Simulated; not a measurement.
# BaTiO3, r2SCAN: a self-consistent calculation at fixed positions

Program: an electronic-structure code (development build), plane waves with its own PAW datasets. The cell is a slab in vacuum. It was generated, and needn't be a real material.

## Input

Lengths are in Å, energies in eV and positions fractional. Keys for the starting density, mixing and convergence are left out.

```yaml
crystal:
  lattice:
    - [3.994484, 0.0, 0.0]
    - [0.149154, 4.072328, 0.0]
    - [0.0, 0.0, 18.96423187]
  atoms:
    - { symbol: Ba, position: [0.998914, 0.976607, 0.45256485] }
    - { symbol: Ti, position: [0.507125, 0.478398, 0.54657953] }
    - { symbol: O, position: [0.980365, 0.484013, 0.5487362] }
    - { symbol: O, position: [0.518566, 0.484482, 0.4482122] }
    - { symbol: O, position: [0.508422, 0.985703, 0.55178781] }
kpoints:
  mp_grid: { grid: [5, 5, 1], shift: [0.5, 0.0, 0.0] }
magnetization:
  spin_polarized: false
scf:
  occupations: { method: fermi_dirac }
hamiltonian:
  pseudopotentials: { kind: paw }
  xc: r2scan
efield:
  axis: 3
  dipole_correction: true
basis:
  ecutwfc: 500
```

## Result

- Free energy: -10181.6497 eV per cell, -2036.3299 eV per atom (its zero depends on the PAW datasets)
- Energy extrapolated to zero smearing: -10181.6497 eV per cell
- Valence electrons: 40
- k-points at the start of the run: 13
- Spin: not polarised

Electrons near each atom are the smooth valence density's integral over a sphere (radii in Å: Ba 1.40, Ti 1.40, O 0.95). The spheres may overlap, only waves up to 11 Å⁻¹ are summed, and the values aren't ionic charges.

| Atom | Electrons |
|---|---|
| Ba 1 | 7.40 |
| Ti 2 | 11.56 |
| O 3 | 5.71 |
| O 4 | 5.68 |
| O 5 | 5.67 |

Long-wave Fourier components of the smooth valence density, as its integral over the cell times exp(-iG·r), in electrons:

| h k l | d, Å | Re | Im |
|---|---|---|---|
| 0 0 1 | 18.964 | -37.6 | 2.43 |
| 0 0 2 | 9.482 | 30.9 | -4.68 |
| 0 0 3 | 6.321 | -21.4 | 6.56 |
| 0 0 4 | 4.741 | 10.8 | -7.87 |
| 0 1 0 | 4.072 | -8.48 | -0.96 |
| 1 0 0 | 3.992 | -8.53 | 1.98 |
| 0 1 1 | 3.982 | 8.49 | -1.09 |
| 0 1 -1 | 3.982 | 7.72 | 2.94 |
| 1 0 1 | 3.906 | 7.89 | -4.09 |
| 1 0 -1 | 3.906 | 8.28 | 0.36 |
| 0 0 5 | 3.793 | -0.88 | 8.43 |
| 0 1 2 | 3.742 | -7.73 | 2.91 |
| 0 1 -2 | 3.742 | -6.31 | -4.52 |
| 1 0 2 | 3.679 | -6.46 | 5.62 |

This state isn't known to be the ground state.
